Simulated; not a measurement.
# O8Ag2La2Ti2, a composed functional: a self-consistent calculation at fixed positions

Program: an electronic-structure code (development build), plane waves with its own PAW datasets. The cell is disordered. It was generated, and needn't be a real material.

## Input

Lengths are in Å, energies in eV and positions fractional. Keys for the starting density, mixing and convergence are left out.

```yaml
crystal:
  lattice:
    - [5.751385, 0.274373, 0.81495]
    - [0.885939, 6.103435, -0.594216]
    - [0.571912, 1.353126, 5.757159]
  atoms:
    - { symbol: O, position: [0.925905, 0.247583, 0.020333] }
    - { symbol: O, position: [0.327572, 0.272677, 0.8306] }
    - { symbol: O, position: [0.939081, 0.184188, 0.446575] }
    - { symbol: O, position: [0.53993, 0.772082, 0.00875] }
    - { symbol: Ag, position: [0.393223, 0.946156, 0.713276] }
    - { symbol: Ag, position: [0.137004, 0.609679, 0.823116] }
    - { symbol: La, position: [0.692668, 0.474259, 0.720964] }
    - { symbol: La, position: [0.788293, 0.886384, 0.265916] }
    - { symbol: Ti, position: [0.328052, 0.501005, 0.219085] }
    - { symbol: Ti, position: [0.276742, 0.058076, 0.17812] }
    - { symbol: O, position: [0.914437, 0.466911, 0.240409] }
    - { symbol: O, position: [0.0942, 0.221277, 0.731001] }
    - { symbol: O, position: [0.117086, 0.836217, 0.504095] }
    - { symbol: O, position: [0.408009, 0.70676, 0.471411] }
kpoints:
  mp_grid: { grid: [3, 3, 3], shift: [0.0, 0.0, 0.0] }
magnetization:
  spin_polarized: false
scf:
  occupations: { method: tetrahedron }
  lower_state_search: "off"
hamiltonian:
  pseudopotentials: { kind: paw }
  xc: { exchange: { pbe: 0.62, rpw86: 0.38 }, correlation: pbe }
basis:
  ecutwfc: 420
```

## Result

- Free energy: -37320.3900 eV per cell, -2665.7421 eV per atom (its zero depends on the PAW datasets)
- Valence electrons: 132
- k-points at the start of the run: 14
- Spin: not polarised

Electrons near each atom are the smooth valence density's integral over a sphere (radii in Å: O 0.95, Ag 1.40, La 1.40, Ti 1.40). The spheres may overlap, only waves up to 11 Å⁻¹ are summed, and the values aren't ionic charges.

| Atom | Electrons |
|---|---|
| O 1 | 5.46 |
| O 2 | 5.59 |
| O 3 | 5.44 |
| O 4 | 5.60 |
| Ag 5 | 18.28 |
| Ag 6 | 18.20 |
| La 7 | 8.20 |
| La 8 | 8.23 |
| Ti 9 | 10.58 |
| Ti 10 | 10.71 |
| O 11 | 5.44 |
| O 12 | 5.45 |
| O 13 | 5.53 |
| O 14 | 5.62 |

Long-wave Fourier components of the smooth valence density, as its integral over the cell times exp(-iG·r), in electrons:

| h k l | d, Å | Re | Im |
|---|---|---|---|
| 0 1 0 | 6.065 | -0.42 | 9.68 |
| 0 0 1 | 5.732 | 4.99 | 13.2 |
| 1 0 0 | 5.583 | 1.41 | -32.6 |
| 1 0 1 | 4.534 | 14.3 | -8.50 |
| 1 1 0 | 4.442 | -5.60 | -17.6 |
| 0 1 1 | 4.410 | -13.6 | -6.65 |
| 1 1 1 | 4.047 | -7.39 | -0.04 |
| 0 1 -1 | 3.958 | -4.89 | -4.28 |
| 1 -1 0 | 3.840 | -17.3 | 9.20 |
| 1 0 -1 | 3.618 | -13.7 | 0.49 |
| 1 -1 1 | 3.322 | 8.91 | -16.4 |
| 1 1 -1 | 3.143 | -15.4 | 11.4 |
| 1 -1 -1 | 3.072 | -8.25 | 22.8 |
| 0 2 0 | 3.033 | 7.53 | -3.42 |

This state isn't known to be the ground state.
